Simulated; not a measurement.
# NdF3Rb, r2SCAN +U: a self-consistent calculation at fixed positions

Program: an electronic-structure code (development build), plane waves with its own PAW datasets. The cell is a known structure type with other elements put in, at an estimated volume. It was generated, and needn't be a real material.

## Input

Lengths are in Å, energies in eV and positions fractional. Keys for the starting density, mixing and convergence are left out.

```yaml
crystal:
  lattice:
    - [5.0571575, 0.0, 0.0]
    - [0.0, 5.0571575, 0.0]
    - [0.0, 0.0, 5.0571575]
  atoms:
    - { symbol: Nd, position: [0.0, 0.0, 0.0], spin: 4.0 }
    - { symbol: F, position: [0.5, 0.0, 0.0] }
    - { symbol: F, position: [0.0, 0.5, 0.0] }
    - { symbol: F, position: [0.0, 0.0, 0.5] }
    - { symbol: Rb, position: [0.5, 0.5, 0.5] }
kpoints:
  mp_grid: { grid: [4, 4, 4], shift: [0.0, 0.0, 0.0] }
magnetization:
  spin_polarized: true
scf:
  occupations: { method: fermi_dirac, width: 0.0166 }
hamiltonian:
  pseudopotentials: { kind: paw }
  xc: r2scan
  hubbard:
    projectors: all-electron-ortho-atomic
    sites: [{ species: Nd, l: f, u_eff: 7.07 }]
basis:
  ecutwfc: 500
```

## Result

- Free energy: -13060.5156 eV per cell, -2612.1031 eV per atom (its zero depends on the PAW datasets)
- Energy extrapolated to zero smearing: -13060.5156 eV per cell
- Valence electrons: 44
- k-points at the start of the run: 36 (the crystal's symmetry wasn't imposed)
- Spin: collinear
- Total spin moment of the cell: about 4.0 μB

Electrons near each atom are the smooth valence density's integral over a sphere (radii in Å: Nd 1.40, F 0.96, Rb 1.40). The spheres may overlap, only waves up to 11 Å⁻¹ are summed, and the values aren't ionic charges. The spin moments are the program's own, from other spheres that don't overlap.

| Atom | Electrons | Spin moment, μB |
|---|---|---|
| Nd 1 | 11.67 | 3.81 |
| F 2 | 6.70 | -0.01 |
| F 3 | 6.70 | -0.01 |
| F 4 | 6.70 | -0.01 |
| Rb 5 | 7.41 | 0.00 |

Eigenvalues of the Hubbard occupation matrices (spin up; spin down):

- Nd 1 4f: 0.00 0.00 0.00 0.99 1.00 1.00 1.00; 0.00 0.00 0.00 0.00 0.00 0.00 0.00

Long-wave Fourier components of the smooth valence density, as its integral over the cell times exp(-iG·r), in electrons:

| h k l | d, Å | Re | Im |
|---|---|---|---|
| 0 0 1 | 5.057 | 10.6 | 0.00 |
| 0 1 0 | 5.057 | 10.6 | 0.00 |
| 1 0 0 | 5.057 | 10.6 | 0.00 |
| 0 1 1 | 3.576 | 7.17 | 0.00 |
| 0 1 -1 | 3.576 | 7.19 | 0.00 |
| 1 0 1 | 3.576 | 7.17 | 0.00 |
| 1 0 -1 | 3.576 | 7.19 | 0.00 |
| 1 1 0 | 3.576 | 7.17 | 0.00 |
| 1 -1 0 | 3.576 | 7.19 | 0.00 |
| 1 1 1 | 2.920 | -13.9 | 0.00 |
| 1 1 -1 | 2.920 | -13.9 | 0.00 |
| 1 -1 1 | 2.920 | -13.9 | 0.00 |
| 1 -1 -1 | 2.920 | -13.9 | 0.00 |
| 0 0 2 | 2.529 | 23.7 | 0.00 |

This state isn't known to be the ground state. An open f shell has many self-consistent states, and a run often ends in a higher one.
